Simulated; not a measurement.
# YRu2Ge2, PBE: a self-consistent calculation at fixed positions

Program: an electronic-structure code (development build), plane waves with its own PAW datasets. The cell matches entry 1538035 of the Crystallography Open Database, at 1.006 times its volume per atom.

## Input

Lengths are in Å, energies in eV and positions fractional. Keys for the starting density, mixing and convergence are left out.

```yaml
crystal:
  lattice:
    - [0.0, 4.233425, 0.0]
    - [4.233425, 0.0, 0.0]
    - [2.116712, 2.116712, -4.928308]
  atoms:
    - { symbol: "Y", position: [0.0, 0.0, 0.0] }
    - { symbol: Ru, position: [0.75, 0.25, 0.5] }
    - { symbol: Ru, position: [0.25, 0.75, 0.5] }
    - { symbol: Ge, position: [0.371, 0.371, 0.258] }
    - { symbol: Ge, position: [0.629, 0.629, 0.742] }
kpoints:
  mp_grid: { grid: [5, 5, 4], shift: [0.0, 0.0, 0.5] }
magnetization:
  spin_polarized: false
scf:
  occupations: { method: fermi_dirac }
  lower_state_search: "off"
hamiltonian:
  pseudopotentials: { kind: paw }
  xc: pbe
basis:
  ecutwfc: 420
```

## Result

- Free energy: -24199.2244 eV per cell, -4839.8449 eV per atom (its zero depends on the PAW datasets)
- Energy extrapolated to zero smearing: -24199.1814 eV per cell
- Valence electrons: 71
- k-points at the start of the run: 30
- Spin: not polarised

Electrons near each atom are the smooth valence density's integral over a sphere (radii in Å: Y 1.40, Ru 1.40, Ge 1.40). The spheres may overlap, only waves up to 11 Å⁻¹ are summed, and the values aren't ionic charges.

| Atom | Electrons |
|---|---|
| Y 1 | 8.78 |
| Ru 2 | 15.42 |
| Ru 3 | 15.42 |
| Ge 4 | 13.54 |
| Ge 5 | 13.54 |

Long-wave Fourier components of the smooth valence density, as its integral over the cell times exp(-iG·r), in electrons:

| h k l | d, Å | Re | Im |
|---|---|---|---|
| 0 0 1 | 4.928 | -19.6 | 0.00 |
| 0 1 0 | 3.890 | -8.41 | 0.00 |
| 1 0 0 | 3.890 | -8.41 | 0.00 |
| 0 1 1 | 3.890 | -8.41 | 0.00 |
| 1 0 1 | 3.890 | -8.41 | 0.00 |
| 1 -1 0 | 2.994 | 5.19 | 0.00 |
| 1 1 1 | 2.994 | 5.19 | 0.00 |
| 0 1 -1 | 2.596 | 17.7 | 0.00 |
| 1 0 -1 | 2.596 | 17.7 | 0.00 |
| 0 1 2 | 2.596 | 17.7 | 0.00 |
| 1 0 2 | 2.596 | 17.7 | 0.00 |
| 1 -1 1 | 2.558 | 19.7 | 0.00 |
| 1 -1 -1 | 2.558 | 19.7 | 0.00 |
| 1 1 0 | 2.558 | 19.7 | 0.00 |

This state isn't known to be the ground state.
